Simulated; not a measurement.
# Cr2F8Sr2, PBE: a self-consistent calculation at fixed positions

Program: an electronic-structure code (development build), plane waves with its own PAW datasets. The cell is strained, with displaced atoms. It was generated, and needn't be a real material.

## Input

Lengths are in Å, energies in eV and positions fractional. Keys for the starting density, mixing and convergence are left out.

```yaml
crystal:
  lattice:
    - [-9.1e-05, 5.754032, -0.0029]
    - [5.787802, -9.1e-05, 0.034472]
    - [2.860678, 2.879762, -5.566259]
  atoms:
    - { symbol: Cr, position: [0.509742, 0.979169, 0.018788] }
    - { symbol: Cr, position: [0.994974, 0.54101, 0.008964] }
    - { symbol: F, position: [0.786169, 0.308788, 0.737964] }
    - { symbol: F, position: [0.32794, 0.469097, 0.752418] }
    - { symbol: F, position: [0.424967, 0.959522, 0.754809] }
    - { symbol: F, position: [0.933848, 0.814694, 0.751005] }
    - { symbol: F, position: [0.677416, 0.541569, 0.2517] }
    - { symbol: F, position: [0.204432, 0.726398, 0.229933] }
    - { symbol: F, position: [0.041973, 0.179992, 0.307222] }
    - { symbol: F, position: [0.550457, 0.059126, 0.237454] }
    - { symbol: Sr, position: [0.278778, 0.274238, 0.470108] }
    - { symbol: Sr, position: [0.755987, 0.747544, 0.503922] }
kpoints:
  mp_grid: { grid: [4, 4, 3], shift: [0.0, 0.5, 0.0] }
magnetization:
  spin_polarized: false
scf:
  occupations: { method: fermi_dirac }
  lower_state_search: "off"
hamiltonian:
  pseudopotentials: { kind: paw }
  xc: pbe
basis:
  ecutwfc: 420
```

## Result

- Free energy: -20318.8963 eV per cell, -1693.2414 eV per atom (its zero depends on the PAW datasets)
- Energy extrapolated to zero smearing: -20318.4249 eV per cell
- Valence electrons: 104
- k-points at the start of the run: 24
- Spin: not polarised

Electrons near each atom are the smooth valence density's integral over a sphere (radii in Å: Cr 1.40, F 0.96, Sr 1.40). The spheres may overlap, only waves up to 11 Å⁻¹ are summed, and the values aren't ionic charges.

| Atom | Electrons |
|---|---|
| Cr 1 | 13.60 |
| Cr 2 | 13.15 |
| F 3 | 6.69 |
| F 4 | 6.68 |
| F 5 | 6.69 |
| F 6 | 6.70 |
| F 7 | 6.75 |
| F 8 | 6.74 |
| F 9 | 6.70 |
| F 10 | 6.74 |
| Sr 11 | 8.10 |
| Sr 12 | 8.04 |

Long-wave Fourier components of the smooth valence density, as its integral over the cell times exp(-iG·r), in electrons:

| h k l | d, Å | Re | Im |
|---|---|---|---|
| 0 0 1 | 5.582 | 7.87 | -2.69 |
| 0 1 0 | 5.163 | 0.83 | 4.66 |
| 1 0 1 | 5.117 | -3.23 | 0.89 |
| 0 1 1 | 5.113 | -0.17 | 5.70 |
| 1 0 0 | 5.112 | -3.33 | 1.37 |
| 1 -1 0 | 4.080 | -16.6 | -4.27 |
| 1 1 1 | 4.080 | -19.4 | 4.72 |
| 1 -1 1 | 3.308 | -31.3 | -0.70 |
| 1 1 0 | 3.306 | -24.5 | 2.25 |
| 1 1 2 | 3.282 | -29.2 | 3.92 |
| 1 -1 -1 | 3.280 | -31.6 | -3.57 |
| 0 1 -1 | 3.147 | 1.59 | 8.00 |
| 1 0 2 | 3.126 | 6.09 | 5.03 |
| 1 0 -1 | 3.123 | -0.50 | -0.52 |

This state isn't known to be the ground state.
